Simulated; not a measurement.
# PrCu2, r2SCAN: a self-consistent calculation at fixed positions

Program: an electronic-structure code (development build), plane waves with its own PAW datasets. The cell is a known structure type with other elements put in, at an estimated volume. It was generated, and needn't be a real material.

## Input

Lengths are in Å, energies in eV and positions fractional. Keys for the starting density, mixing and convergence are left out.

```yaml
crystal:
  lattice:
    - [2.19618629, 3.80390253, 0.0]
    - [-2.19618629, 3.80390253, 0.0]
    - [0.0, 0.0, 3.476252]
  atoms:
    - { symbol: Pr, position: [0.0, 0.0, 0.0] }
    - { symbol: Cu, position: [0.3333, 0.3334, 0.5] }
    - { symbol: Cu, position: [0.6666, 0.6667, 0.5] }
kpoints:
  mp_grid: { grid: [5, 5, 5], shift: [0.0, 0.0, 0.0] }
magnetization:
  spin_polarized: false
scf:
  occupations: { method: fermi_dirac }
  lower_state_search: standard
hamiltonian:
  pseudopotentials: { kind: paw }
  xc: r2scan
basis:
  ecutwfc: 500
```

## Result

- Free energy: -20210.3516 eV per cell, -6736.7839 eV per atom (its zero depends on the PAW datasets)
- Energy extrapolated to zero smearing: -20210.1846 eV per cell
- Valence electrons: 51
- k-points at the start of the run: 63 (the crystal's symmetry wasn't imposed)
- Spin: not polarised

Electrons near each atom are the smooth valence density's integral over a sphere (radii in Å: Pr 1.40, Cu 1.40). The spheres may overlap, only waves up to 11 Å⁻¹ are summed, and the values aren't ionic charges.

| Atom | Electrons |
|---|---|
| Pr 1 | 10.45 |
| Cu 2 | 18.64 |
| Cu 3 | 18.64 |

Long-wave Fourier components of the smooth valence density, as the integral over the cell of the density times exp(-iG·r), in electrons:

| h k l | d, Å | Re | Im |
|---|---|---|---|
| 0 1 0 | 3.804 | -8.61 | 0.01 |
| 1 0 0 | 3.804 | -8.61 | -0.01 |
| 1 1 0 | 3.804 | -8.60 | 0.00 |
| 0 0 1 | 3.476 | -24.4 | 0.00 |
| 0 1 1 | 2.566 | 17.8 | 0.00 |
| 0 1 -1 | 2.566 | 17.8 | 0.00 |
| 1 0 1 | 2.566 | 17.8 | 0.00 |
| 1 0 -1 | 2.566 | 17.8 | 0.00 |
| 1 1 1 | 2.566 | 17.8 | 0.00 |
| 1 1 -1 | 2.566 | 17.8 | 0.00 |
| 1 -1 0 | 2.196 | 27.4 | 0.02 |
| 1 2 0 | 2.196 | 27.4 | -0.01 |
| 2 1 0 | 2.196 | 27.4 | 0.01 |
| 0 2 0 | 1.902 | -8.86 | 0.01 |

This state isn't known to be the ground state. Spin polarisation was switched off, and a magnetic state may lie much lower.
